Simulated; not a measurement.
# Al2Ge4Ho4, PBE: a self-consistent calculation at fixed positions

Program: an electronic-structure code (development build), plane waves with its own PAW datasets. The cell is disordered. It was generated, and needn't be a real material.

## Input

Lengths are in Å, energies in eV and positions fractional. Keys for the starting density, mixing and convergence are left out.

```yaml
crystal:
  lattice:
    - [6.847399, 0.324702, -0.579865]
    - [-0.084966, 6.133142, -0.820419]
    - [0.384831, 0.148948, 5.606492]
  atoms:
    - { symbol: Al, position: [0.78405, 0.20488, 0.027654] }
    - { symbol: Al, position: [0.700405, 0.997337, 0.392767] }
    - { symbol: Ge, position: [0.908797, 0.296224, 0.512955] }
    - { symbol: Ge, position: [0.522005, 0.679404, 0.489892] }
    - { symbol: Ge, position: [0.592669, 0.344542, 0.691501] }
    - { symbol: Ge, position: [0.465837, 0.414391, 0.097339] }
    - { symbol: Ho, position: [0.038211, 0.698813, 0.404406] }
    - { symbol: Ho, position: [0.272205, 0.794411, 0.914118] }
    - { symbol: Ho, position: [0.755754, 0.73328, 0.929919] }
    - { symbol: Ho, position: [0.294329, 0.137584, 0.41199] }
kpoints:
  mp_grid: { grid: [3, 3, 3], shift: [0.0, 0.5, 0.5] }
magnetization:
  spin_polarized: false
scf:
  occupations: { method: fermi_dirac }
  lower_state_search: "off"
hamiltonian:
  pseudopotentials: { kind: paw }
  xc: pbe
basis:
  ecutwfc: 420
```

## Result

- Free energy: -63522.3738 eV per cell, -6352.2374 eV per atom (its zero depends on the PAW datasets)
- Energy extrapolated to zero smearing: -63521.0637 eV per cell
- Valence electrons: 146
- k-points at the start of the run: 14
- Spin: not polarised

Electrons near each atom are the smooth valence density's integral over a sphere (radii in Å: Al 1.40, Ge 1.40, Ho 1.40). The spheres may overlap, only waves up to 11 Å⁻¹ are summed, and the values aren't ionic charges.

| Atom | Electrons |
|---|---|
| Al 1 | 2.11 |
| Al 2 | 2.35 |
| Ge 3 | 13.08 |
| Ge 4 | 13.07 |
| Ge 5 | 13.32 |
| Ge 6 | 13.07 |
| Ho 7 | 19.05 |
| Ho 8 | 18.98 |
| Ho 9 | 19.07 |
| Ho 10 | 19.05 |

Long-wave Fourier components of the smooth valence density, as its integral over the cell times exp(-iG·r), in electrons:

| h k l | d, Å | Re | Im |
|---|---|---|---|
| 1 0 0 | 6.872 | -14.2 | -5.08 |
| 0 1 0 | 6.147 | -15.0 | 20.1 |
| 0 0 1 | 5.589 | -17.0 | 0.36 |
| 1 1 0 | 4.683 | 8.95 | -6.48 |
| 1 -1 0 | 4.487 | 7.38 | -28.7 |
| 0 1 -1 | 4.373 | 5.28 | 26.7 |
| 1 0 -1 | 4.358 | 1.62 | 14.3 |
| 1 0 1 | 4.315 | -30.0 | -2.40 |
| 0 1 1 | 3.932 | -6.50 | 21.2 |
| 1 1 -1 | 3.756 | -1.17 | -2.59 |
| 1 -1 1 | 3.627 | 6.92 | -4.84 |
| 1 1 1 | 3.444 | 18.3 | 23.9 |
| 2 0 0 | 3.436 | -1.70 | 7.40 |
| 1 -1 -1 | 3.384 | 13.3 | 9.98 |

This state isn't known to be the ground state.
